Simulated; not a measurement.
# Lu4S8Mg2, a composed functional: a self-consistent calculation at fixed positions

Program: an electronic-structure code (development build), plane waves with its own PAW datasets. The cell is strained, with displaced atoms. It was generated, and needn't be a real material.

## Input

Lengths are in Å, energies in eV and positions fractional. Keys for the starting density, mixing and convergence are left out.

```yaml
crystal:
  lattice:
    - [0.032819, 5.709789, 5.571341]
    - [5.536585, -0.059262, 5.663422]
    - [5.410129, 5.675414, 0.067194]
  atoms:
    - { symbol: Lu, position: [0.590181, 0.646027, 0.630049] }
    - { symbol: Lu, position: [0.105459, 0.633579, 0.621425] }
    - { symbol: Lu, position: [0.610828, 0.654783, 0.112171] }
    - { symbol: Lu, position: [0.610541, 0.12315, 0.643612] }
    - { symbol: S, position: [0.404291, 0.364725, 0.351721] }
    - { symbol: S, position: [0.376135, 0.887644, 0.893755] }
    - { symbol: S, position: [0.396378, 0.362004, 0.850685] }
    - { symbol: S, position: [0.839117, 0.373359, 0.917059] }
    - { symbol: S, position: [0.875475, 0.40538, 0.347539] }
    - { symbol: S, position: [0.899815, 0.885991, 0.879904] }
    - { symbol: S, position: [0.377819, 0.85467, 0.389943] }
    - { symbol: S, position: [0.869103, 0.876607, 0.383256] }
    - { symbol: Mg, position: [0.009029, 0.002076, 0.992065] }
    - { symbol: Mg, position: [0.227581, 0.264686, 0.253913] }
kpoints:
  mp_grid: { grid: [3, 3, 3], shift: [0.5, 0.0, 0.0] }
magnetization:
  spin_polarized: false
scf:
  occupations: { method: fermi_dirac }
  lower_state_search: "off"
hamiltonian:
  pseudopotentials: { kind: paw }
  xc: { exchange: { rpbe: 0.77, slater: 0.23 }, correlation: lyp }
basis:
  ecutwfc: 420
```

## Result

- Free energy: -69644.7889 eV per cell, -4974.6278 eV per atom (its zero depends on the PAW datasets)
- Energy extrapolated to zero smearing: -69644.7889 eV per cell
- Valence electrons: 168
- k-points at the start of the run: 14
- Spin: not polarised

Electrons near each atom are the smooth valence density's integral over a sphere (radii in Å: Lu 1.40, S 1.32, Mg 1.40). The spheres may overlap, only waves up to 11 Å⁻¹ are summed, and the values aren't ionic charges.

| Atom | Electrons |
|---|---|
| Lu 1 | 22.74 |
| Lu 2 | 22.67 |
| Lu 3 | 22.83 |
| Lu 4 | 22.82 |
| S 5 | 5.35 |
| S 6 | 5.51 |
| S 7 | 5.48 |
| S 8 | 5.36 |
| S 9 | 5.38 |
| S 10 | 5.41 |
| S 11 | 5.46 |
| S 12 | 5.40 |
| Mg 13 | 9.27 |
| Mg 14 | 9.02 |

Long-wave Fourier components of the smooth valence density, as its integral over the cell times exp(-iG·r), in electrons:

| h k l | d, Å | Re | Im |
|---|---|---|---|
| 0 1 0 | 6.557 | -17.3 | 28.4 |
| 1 1 1 | 6.466 | -23.1 | -23.3 |
| 1 0 0 | 6.411 | -27.1 | 19.4 |
| 0 0 1 | 6.358 | -18.2 | 24.7 |
| 1 0 1 | 5.722 | -1.20 | -1.20 |
| 1 1 0 | 5.582 | -1.86 | -0.87 |
| 0 1 1 | 5.455 | 0.75 | 1.52 |
| 0 1 -1 | 4.004 | 16.2 | -5.39 |
| 2 1 1 | 3.987 | 16.9 | -2.04 |
| 1 -1 0 | 3.981 | 13.8 | 5.37 |
| 1 2 1 | 3.959 | 15.1 | -3.41 |
| 1 1 2 | 3.916 | 15.2 | -4.08 |
| 1 0 -1 | 3.846 | 13.9 | 8.55 |
| 1 -1 1 | 3.457 | 36.8 | -30.3 |

This state isn't known to be the ground state.
